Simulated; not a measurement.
# N2Ag2O2C2, PBE0: a self-consistent calculation at fixed positions

Program: an electronic-structure code (development build), plane waves with its own PAW datasets. The cell is strained, with displaced atoms. It was generated, and needn't be a real material.

## Input

Lengths are in Å, energies in eV and positions fractional. Keys for the starting density, mixing and convergence are left out.

```yaml
crystal:
  lattice:
    - [5.62852, -0.039359, -0.049612]
    - [-0.045824, 6.545396, -0.010247]
    - [-0.030966, -0.005493, 3.455108]
  atoms:
    - { symbol: "N", position: [0.779118, 0.258379, 0.239576] }
    - { symbol: "N", position: [0.214775, 0.758911, 0.814361] }
    - { symbol: Ag, position: [0.997415, 0.997361, 0.038106] }
    - { symbol: Ag, position: [0.991109, 0.503585, 0.980393] }
    - { symbol: O, position: [0.3791, 0.253432, 0.455272] }
    - { symbol: O, position: [0.624473, 0.760348, 0.555068] }
    - { symbol: C, position: [0.573471, 0.26135, 0.334611] }
    - { symbol: C, position: [0.436004, 0.750308, 0.710919] }
kpoints:
  mp_grid: { grid: [2, 2, 4], shift: [0, 0, 0] }
magnetization:
  spin_polarized: false
scf:
  occupations: { method: fermi_dirac, width: 0.0512 }
hamiltonian:
  pseudopotentials: { kind: paw }
  xc: pbe0
basis:
  ecutwfc: 420
```

## Result

The hybrid ran on the mesh above. Its free energy and density were then corrected to a 3×3×5 mesh, by adding the change that a PBE run showed between the two meshes.

- Free energy: -17587.1331 eV per cell, -2198.3916 eV per atom (its zero depends on the PAW datasets)
- Valence electrons: 68
- k-points at the start of the run: 12
- Spin: not polarised

Electrons near each atom are the smooth valence density's integral over a sphere (radii in Å: N 1.02, Ag 1.40, O 0.95, C 1.06). The spheres may overlap, only waves up to 11 Å⁻¹ are summed, and the values aren't ionic charges.

| Atom | Electrons |
|---|---|
| N 1 | 5.36 |
| N 2 | 5.17 |
| Ag 3 | 17.95 |
| Ag 4 | 17.97 |
| O 5 | 6.03 |
| O 6 | 5.97 |
| C 7 | 5.60 |
| C 8 | 5.16 |

Long-wave Fourier components of the smooth valence density, as its integral over the cell times exp(-iG·r), in electrons:

| h k l | d, Å | Re | Im |
|---|---|---|---|
| 0 1 0 | 6.545 | 0.03 | 0.64 |
| 1 0 0 | 5.627 | 21.4 | 1.47 |
| 1 -1 0 | 4.297 | -3.32 | -1.63 |
| 1 1 0 | 4.238 | 3.33 | -0.04 |
| 0 0 1 | 3.455 | 18.0 | -1.39 |
| 0 2 0 | 3.272 | 5.72 | 1.77 |
| 0 1 -1 | 3.059 | 12.9 | 6.29 |
| 0 1 1 | 3.051 | -13.5 | -1.69 |
| 1 0 -1 | 2.968 | 26.3 | 1.32 |
| 1 0 1 | 2.921 | 37.9 | -2.18 |
| 1 -2 0 | 2.846 | 33.1 | 1.47 |
| 2 0 0 | 2.814 | 20.6 | 1.39 |
| 1 2 0 | 2.812 | 32.1 | -0.11 |
| 1 -1 -1 | 2.708 | -2.75 | 2.95 |

This state isn't known to be the ground state.
